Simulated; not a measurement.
# SeCu2MgO12, PBE: a self-consistent calculation at fixed positions

Program: an electronic-structure code (development build), plane waves with its own PAW datasets. The cell is a known structure type with other elements put in, then strained and with its atoms displaced. It was generated, and needn't be a real material.

## Input

Lengths are in Å, energies in eV and positions fractional. Keys for the starting density, mixing and convergence are left out.

```yaml
crystal:
  lattice:
    - [2.623403, 4.591505, 0.015313]
    - [-2.650834, 4.607342, 0.024396]
    - [-0.016606, 0.041914, 9.643878]
  atoms:
    - { symbol: Se, position: [0.998904, 0.998276, 0.000279] }
    - { symbol: Cu, position: [0.335649, 0.326131, 0.997508] }
    - { symbol: Cu, position: [0.663709, 0.661324, 0.997157] }
    - { symbol: Mg, position: [0.998047, 0.999943, 0.498289] }
    - { symbol: O, position: [0.312334, 0.690536, 0.100528] }
    - { symbol: O, position: [0.001467, 0.30354, 0.102856] }
    - { symbol: O, position: [0.689168, 0.998035, 0.104547] }
    - { symbol: O, position: [0.0048, 0.692471, 0.893028] }
    - { symbol: O, position: [0.700791, 0.305003, 0.895751] }
    - { symbol: O, position: [0.311638, 0.000655, 0.897888] }
    - { symbol: O, position: [0.310696, 0.697715, 0.37629] }
    - { symbol: O, position: [0.994942, 0.304376, 0.375419] }
    - { symbol: O, position: [0.692974, 0.998275, 0.377695] }
    - { symbol: O, position: [0.007035, 0.681296, 0.62281] }
    - { symbol: O, position: [0.70199, 0.298615, 0.624826] }
    - { symbol: O, position: [0.316689, 0.99225, 0.627234] }
kpoints:
  mp_grid: { grid: [4, 4, 2], shift: [0.0, 0.0, 0.5] }
magnetization:
  spin_polarized: false
scf:
  occupations: { method: fermi_dirac }
  lower_state_search: "off"
hamiltonian:
  pseudopotentials: { kind: paw }
  xc: pbe
basis:
  ecutwfc: 420
```

## Result

- Free energy: -27412.4554 eV per cell, -1713.2785 eV per atom (its zero depends on the PAW datasets)
- Energy extrapolated to zero smearing: -27411.9585 eV per cell
- Valence electrons: 136
- k-points at the start of the run: 16
- Spin: not polarised

Electrons near each atom are the smooth valence density's integral over a sphere (radii in Å: Se 1.40, Cu 1.40, Mg 1.40, O 0.95). The spheres may overlap, only waves up to 11 Å⁻¹ are summed, and the values aren't ionic charges.

| Atom | Electrons |
|---|---|
| Se 1 | 16.25 |
| Cu 2 | 18.65 |
| Cu 3 | 18.68 |
| Mg 4 | 9.97 |
| O 5 | 5.53 |
| O 6 | 5.52 |
| O 7 | 5.51 |
| O 8 | 5.50 |
| O 9 | 5.54 |
| O 10 | 5.52 |
| O 11 | 5.15 |
| O 12 | 5.15 |
| O 13 | 5.15 |
| O 14 | 5.14 |
| O 15 | 5.16 |
| O 16 | 5.13 |

Long-wave Fourier components of the smooth valence density, as its integral over the cell times exp(-iG·r), in electrons:

| h k l | d, Å | Re | Im |
|---|---|---|---|
| 0 0 1 | 9.644 | 45.1 | 0.75 |
| 0 0 2 | 4.822 | 63.5 | 1.36 |
| 1 1 0 | 4.599 | 11.0 | -1.03 |
| 0 1 0 | 4.587 | 11.2 | -0.47 |
| 1 0 0 | 4.564 | 9.98 | 0.31 |
| 1 1 1 | 4.165 | -11.4 | -1.19 |
| 0 1 1 | 4.154 | -11.3 | -1.27 |
| 1 1 -1 | 4.137 | -10.9 | -0.22 |
| 0 1 -1 | 4.131 | -11.2 | -0.06 |
| 1 0 1 | 4.127 | -11.9 | -0.50 |
| 1 0 -1 | 4.123 | -12.2 | -0.31 |
| 1 1 2 | 3.342 | 5.07 | -0.28 |
| 0 1 2 | 3.336 | 4.42 | -0.51 |
| 1 0 2 | 3.317 | 3.58 | -0.09 |

This state isn't known to be the ground state.
